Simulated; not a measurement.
# O6Ca2Pt2, PBE: a self-consistent calculation at fixed positions

Program: an electronic-structure code (development build), plane waves with its own PAW datasets. The cell matches entry 4343862 of the Crystallography Open Database, at 0.995 times its volume per atom.

## Input

Lengths are in Å, energies in eV and positions fractional. Keys for the starting density, mixing and convergence are left out.

```yaml
crystal:
  lattice:
    - [3.118428, 0.0, 0.0]
    - [1.559214, -4.948428, 0.0]
    - [0.0, 0.0, -7.334677]
  atoms:
    - { symbol: O, position: [0.916, 0.168, 0.75] }
    - { symbol: O, position: [0.084, 0.832, 0.25] }
    - { symbol: Ca, position: [0.2508, 0.4984, 0.75] }
    - { symbol: Ca, position: [0.7492, 0.5016, 0.25] }
    - { symbol: O, position: [0.6245, 0.751, 0.9553] }
    - { symbol: O, position: [0.3755, 0.249, 0.4553] }
    - { symbol: O, position: [0.3755, 0.249, 0.0447] }
    - { symbol: O, position: [0.6245, 0.751, 0.5447] }
    - { symbol: Pt, position: [0.0, 0.0, 0.0] }
    - { symbol: Pt, position: [0.0, 0.0, 0.5] }
kpoints:
  mp_grid: { grid: [6, 4, 3], shift: [0.5, 0.5, 0.5] }
magnetization:
  spin_polarized: false
scf:
  occupations: { method: fermi_dirac, width: 0.0745 }
  lower_state_search: "off"
hamiltonian:
  pseudopotentials: { kind: paw }
  xc: pbe
basis:
  ecutwfc: 420
```

## Result

- Free energy: -32085.1334 eV per cell, -3208.5133 eV per atom (its zero depends on the PAW datasets)
- Energy extrapolated to zero smearing: -32085.1334 eV per cell
- Valence electrons: 92
- k-points at the start of the run: 24
- Spin: not polarised

Electrons near each atom are the smooth valence density's integral over a sphere (radii in Å: O 0.95, Ca 1.40, Pt 1.40). The spheres may overlap, only waves up to 11 Å⁻¹ are summed, and the values aren't ionic charges.

| Atom | Electrons |
|---|---|
| O 1 | 5.74 |
| O 2 | 5.74 |
| Ca 3 | 8.68 |
| Ca 4 | 8.68 |
| O 5 | 5.71 |
| O 6 | 5.71 |
| O 7 | 5.71 |
| O 8 | 5.71 |
| Pt 9 | 17.55 |
| Pt 10 | 17.55 |

Long-wave Fourier components of the smooth valence density, as its integral over the cell times exp(-iG·r), in electrons:

| h k l | d, Å | Re | Im |
|---|---|---|---|
| 0 1 0 | 4.948 | 19.1 | 0.00 |
| 0 1 1 | 4.102 | 3.46 | 0.00 |
| 0 1 -1 | 4.102 | -3.46 | 0.00 |
| 0 0 2 | 3.667 | 18.4 | 0.00 |
| 1 0 0 | 2.974 | 16.1 | 0.00 |
| 1 1 0 | 2.974 | 16.1 | 0.00 |
| 0 1 2 | 2.946 | 27.7 | 0.00 |
| 0 1 -2 | 2.946 | 27.7 | 0.00 |
| 1 0 1 | 2.756 | 2.95 | 0.00 |
| 1 0 -1 | 2.756 | -2.95 | 0.00 |
| 1 1 1 | 2.756 | -2.95 | 0.00 |
| 1 1 -1 | 2.756 | 2.95 | 0.00 |
| 0 2 0 | 2.474 | 7.33 | 0.00 |
| 0 2 1 | 2.344 | 5.95 | 0.00 |

This state isn't known to be the ground state.
